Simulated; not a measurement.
# Co2O6Bi2, r2SCAN: a self-consistent calculation at fixed positions

Program: an electronic-structure code (development build), plane waves with its own PAW datasets. The cell is a known structure type with other elements put in, at an estimated volume. It was generated, and needn't be a real material.

## Input

Lengths are in Å, energies in eV and positions fractional. Keys for the starting density, mixing and convergence are left out.

```yaml
crystal:
  lattice:
    - [0.0, 3.86219484, 3.86219484]
    - [3.86219484, 0.0, 3.86219484]
    - [3.86219484, 3.86219484, 0.0]
  symmetry: { detect: false, time_reversal: true }
  atoms:
    - { symbol: Co, position: [0.0, 0.0, 0.0], spin: 4.0 }
    - { symbol: Co, position: [0.5, 0.5, 0.5], spin: 4.0 }
    - { symbol: O, position: [0.75, 0.25, 0.25] }
    - { symbol: O, position: [0.25, 0.75, 0.75] }
    - { symbol: O, position: [0.25, 0.75, 0.25] }
    - { symbol: O, position: [0.75, 0.25, 0.75] }
    - { symbol: O, position: [0.25, 0.25, 0.75] }
    - { symbol: O, position: [0.75, 0.75, 0.25] }
    - { symbol: Bi, position: [0.25, 0.25, 0.25] }
    - { symbol: Bi, position: [0.75, 0.75, 0.75] }
kpoints:
  mp_grid: { grid: [4, 4, 4], shift: [0.0, 0.0, 0.0] }
magnetization:
  spin_polarized: true
scf:
  occupations: { method: fermi_dirac, width: 0.0204 }
hamiltonian:
  pseudopotentials: { kind: paw }
  xc: r2scan
basis:
  ecutwfc: 500
```

## Result

- Free energy: -38491.8160 eV per cell, -3849.1816 eV per atom (its zero depends on the PAW datasets)
- Energy extrapolated to zero smearing: -38491.8160 eV per cell
- Valence electrons: 100
- k-points at the start of the run: 36
- Spin: collinear, with every site's spin moment under 0.01 μB

Electrons near each atom are the smooth valence density's integral over a sphere (radii in Å: Co 1.39, O 0.95, Bi 1.40). The spheres may overlap, only waves up to 11 Å⁻¹ are summed, and the values aren't ionic charges.

| Atom | Electrons |
|---|---|
| Co 1 | 17.58 |
| Co 2 | 17.58 |
| O 3 | 5.69 |
| O 4 | 5.69 |
| O 5 | 5.68 |
| O 6 | 5.68 |
| O 7 | 5.68 |
| O 8 | 5.68 |
| Bi 9 | 12.27 |
| Bi 10 | 12.27 |

Long-wave Fourier components of the smooth valence density, as the integral over the cell of the density times exp(-iG·r), in electrons:

| h k l | d, Å | Re | Im |
|---|---|---|---|
| 0 1 1 | 3.862 | 18.4 | 0.00 |
| 1 0 1 | 3.862 | 18.4 | 0.00 |
| 1 1 0 | 3.862 | 18.4 | 0.00 |
| 0 1 -1 | 2.731 | 29.2 | 0.00 |
| 1 0 -1 | 2.731 | 29.2 | 0.00 |
| 1 1 2 | 2.731 | 29.2 | 0.00 |
| 1 -1 0 | 2.731 | 29.2 | 0.00 |
| 1 2 1 | 2.731 | 29.2 | 0.00 |
| 2 1 1 | 2.731 | 29.2 | 0.00 |
| 0 2 0 | 2.230 | -10.8 | 0.00 |
| 2 0 0 | 2.230 | -10.8 | 0.00 |
| 2 2 2 | 2.230 | -10.8 | 0.00 |
| 0 0 2 | 2.230 | -10.8 | 0.00 |
| 0 2 2 | 1.931 | 44.0 | 0.00 |

This state isn't known to be the ground state.
